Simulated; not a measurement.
# K3F3, r2SCAN: a self-consistent calculation at fixed positions

Program: an electronic-structure code (development build), plane waves with its own PAW datasets. The cell is a slab in vacuum. It was generated, and needn't be a real material.

## Input

Lengths are in Å, energies in eV and positions fractional. Keys for the starting density, mixing and convergence are left out.

```yaml
crystal:
  lattice:
    - [3.806902, 0.0, 0.0]
    - [-1.93492, -3.267109, 0.0]
    - [0.0, 0.0, 24.71528808]
  atoms:
    - { symbol: K, position: [0.776871, 0.242383, 0.40750699] }
    - { symbol: K, position: [0.389238, 0.561528, 0.52706701] }
    - { symbol: K, position: [0.072928, 0.863156, 0.65608331] }
    - { symbol: F, position: [0.419816, 0.567615, 0.34391669] }
    - { symbol: F, position: [0.083353, 0.922174, 0.45989927] }
    - { symbol: F, position: [0.731019, 0.216237, 0.58907561] }
kpoints:
  mp_grid: { grid: [6, 6, 1], shift: [0.5, 0.0, 0.0] }
magnetization:
  spin_polarized: false
scf:
  occupations: { method: fermi_dirac, width: 0.0129 }
  lower_state_search: "off"
hamiltonian:
  pseudopotentials: { kind: paw }
  xc: r2scan
efield:
  axis: 3
  dipole_correction: true
basis:
  ecutwfc: 500
```

## Result

- Free energy: -7061.4432 eV per cell, -1176.9072 eV per atom (its zero depends on the PAW datasets)
- Energy extrapolated to zero smearing: -7061.4368 eV per cell
- Valence electrons: 48
- k-points at the start of the run: 18
- Spin: not polarised

Electrons near each atom are the smooth valence density's integral over a sphere (radii in Å: K 1.40, F 0.96). The spheres may overlap, only waves up to 11 Å⁻¹ are summed, and the values aren't ionic charges.

| Atom | Electrons |
|---|---|
| K 1 | 7.88 |
| K 2 | 7.86 |
| K 3 | 7.83 |
| F 4 | 6.53 |
| F 5 | 6.72 |
| F 6 | 6.71 |

Long-wave Fourier components of the smooth valence density, as its integral over the cell times exp(-iG·r), in electrons:

| h k l | d, Å | Re | Im |
|---|---|---|---|
| 0 0 1 | 24.715 | -37.7 | 0.06 |
| 0 0 2 | 12.358 | 14.6 | 0.71 |
| 0 0 3 | 8.238 | 4.64 | -1.63 |
| 0 0 4 | 6.179 | -9.89 | 1.64 |
| 0 0 5 | 4.943 | 3.85 | -0.87 |
| 0 0 6 | 4.119 | 2.99 | 0.26 |
| 0 0 7 | 3.531 | -2.90 | -0.33 |
| 1 -1 0 | 3.303 | -0.73 | 0.90 |
| 1 0 0 | 3.276 | 0.95 | -0.39 |
| 1 -1 1 | 3.274 | 7.68 | -3.25 |
| 1 -1 -1 | 3.274 | -5.27 | 1.24 |
| 0 1 0 | 3.267 | -0.06 | 0.09 |
| 1 0 1 | 3.247 | -1.48 | 5.07 |
| 1 0 -1 | 3.247 | -0.27 | -5.61 |

This state isn't known to be the ground state.
